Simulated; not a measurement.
# Bi2Mg2Cu, PBE: a self-consistent calculation at fixed positions

Program: an electronic-structure code (development build), plane waves with its own PAW datasets. The cell is a known structure type with other elements put in, at an estimated volume. It was generated, and needn't be a real material.

## Input

Lengths are in Å, energies in eV and positions fractional. Keys for the starting density, mixing and convergence are left out.

```yaml
crystal:
  lattice:
    - [2.294317, 3.973871, 0.0]
    - [-2.294317, 3.973871, 0.0]
    - [0.0, 0.0, 7.761023]
  atoms:
    - { symbol: Bi, position: [0.3333, 0.3334, 0.2641] }
    - { symbol: Bi, position: [0.6667, 0.6666, 0.7359] }
    - { symbol: Mg, position: [0.3333, 0.3334, 0.6274] }
    - { symbol: Mg, position: [0.6667, 0.6666, 0.3726] }
    - { symbol: Cu, position: [0.0, 0.0, 0.0] }
kpoints:
  mp_grid: { grid: [5, 5, 3], shift: [0.0, 0.0, 0.0] }
magnetization:
  spin_polarized: false
scf:
  occupations: { method: fermi_dirac, width: 0.0315 }
  lower_state_search: "off"
hamiltonian:
  pseudopotentials: { kind: paw }
  xc: pbe
basis:
  ecutwfc: 420
```

## Result

- Free energy: -35264.1943 eV per cell, -7052.8389 eV per atom (its zero depends on the PAW datasets)
- Energy extrapolated to zero smearing: -35264.1889 eV per cell
- Valence electrons: 69
- k-points at the start of the run: 24
- Spin: not polarised

Electrons near each atom are the smooth valence density's integral over a sphere (radii in Å: Bi 1.40, Mg 1.40, Cu 1.40). The spheres may overlap, only waves up to 11 Å⁻¹ are summed, and the values aren't ionic charges.

| Atom | Electrons |
|---|---|
| Bi 1 | 12.97 |
| Bi 2 | 12.97 |
| Mg 3 | 9.02 |
| Mg 4 | 9.02 |
| Cu 5 | 17.88 |

Long-wave Fourier components of the smooth valence density, as its integral over the cell times exp(-iG·r), in electrons:

| h k l | d, Å | Re | Im |
|---|---|---|---|
| 0 0 1 | 7.761 | 2.85 | 0.00 |
| 0 1 0 | 3.974 | -1.97 | 0.00 |
| 1 1 0 | 3.974 | -1.95 | 0.00 |
| 1 0 0 | 3.974 | -1.95 | 0.00 |
| 0 0 2 | 3.881 | -4.08 | 0.00 |
| 0 1 1 | 3.537 | 15.0 | 0.00 |
| 0 1 -1 | 3.537 | 28.3 | 0.00 |
| 1 1 1 | 3.537 | 28.3 | 0.00 |
| 1 1 -1 | 3.537 | 15.0 | 0.00 |
| 1 0 1 | 3.537 | 15.0 | 0.00 |
| 1 0 -1 | 3.537 | 28.3 | 0.00 |
| 0 1 2 | 2.776 | 11.7 | 0.00 |
| 0 1 -2 | 2.776 | 30.8 | 0.00 |
| 1 0 2 | 2.776 | 11.7 | 0.00 |

This state isn't known to be the ground state.
